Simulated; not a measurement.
# Cd6Lu2, PBE: a self-consistent calculation at fixed positions

Program: an electronic-structure code (development build), plane waves with its own PAW datasets. The cell is strained, with displaced atoms. It was generated, and needn't be a real material.

## Input

Lengths are in Å, energies in eV and positions fractional. Keys for the starting density, mixing and convergence are left out.

```yaml
crystal:
  lattice:
    - [3.553429, 5.293971, 0.086899]
    - [3.658403, -5.365238, 0.014012]
    - [-0.06743, -0.033065, -4.912631]
  atoms:
    - { symbol: Cd, position: [0.320799, 0.108353, 0.745964] }
    - { symbol: Cd, position: [0.671777, 0.881622, 0.24358] }
    - { symbol: Cd, position: [0.109295, 0.29073, 0.246803] }
    - { symbol: Cd, position: [0.86014, 0.661756, 0.755326] }
    - { symbol: Lu, position: [0.341396, 0.632521, 0.748382] }
    - { symbol: Lu, position: [0.613285, 0.366738, 0.232481] }
    - { symbol: Cd, position: [0.862916, 0.222587, 0.744832] }
    - { symbol: Cd, position: [0.140181, 0.817937, 0.217777] }
kpoints:
  mp_grid: { grid: [3, 3, 4], shift: [0.5, 0.0, 0.5] }
magnetization:
  spin_polarized: false
scf:
  occupations: { method: fermi_dirac }
  lower_state_search: "off"
hamiltonian:
  pseudopotentials: { kind: paw }
  xc: pbe
basis:
  ecutwfc: 420
```

## Result

- Free energy: -78993.0356 eV per cell, -9874.1295 eV per atom (its zero depends on the PAW datasets)
- Energy extrapolated to zero smearing: -78992.9626 eV per cell
- Valence electrons: 170
- k-points at the start of the run: 18
- Spin: not polarised

Electrons near each atom are the smooth valence density's integral over a sphere (radii in Å: Cd 1.40, Lu 1.40). The spheres may overlap, only waves up to 11 Å⁻¹ are summed, and the values aren't ionic charges.

| Atom | Electrons |
|---|---|
| Cd 1 | 18.77 |
| Cd 2 | 18.74 |
| Cd 3 | 18.82 |
| Cd 4 | 18.83 |
| Lu 5 | 22.77 |
| Lu 6 | 22.78 |
| Cd 7 | 18.79 |
| Cd 8 | 18.77 |

Long-wave Fourier components of the smooth valence density, as its integral over the cell times exp(-iG·r), in electrons:

| h k l | d, Å | Re | Im |
|---|---|---|---|
| 0 1 0 | 6.027 | -6.34 | -2.65 |
| 1 0 0 | 5.916 | 3.15 | -2.32 |
| 1 -1 0 | 5.328 | -2.53 | -3.67 |
| 0 0 1 | 4.911 | 6.15 | 0.47 |
| 1 0 -1 | 3.837 | -10.7 | -3.16 |
| 0 1 -1 | 3.836 | 7.19 | 9.75 |
| 0 1 1 | 3.779 | -7.74 | -4.89 |
| 1 0 1 | 3.723 | 11.7 | 2.88 |
| 1 -1 -1 | 3.636 | 4.08 | 5.47 |
| 1 1 0 | 3.604 | 9.88 | -6.61 |
| 1 -1 1 | 3.586 | -5.22 | -14.6 |
| 1 -2 0 | 3.212 | -2.27 | 2.16 |
| 2 -1 0 | 3.161 | -1.28 | 5.82 |
| 0 2 0 | 3.014 | -38.8 | 0.39 |

This state isn't known to be the ground state.
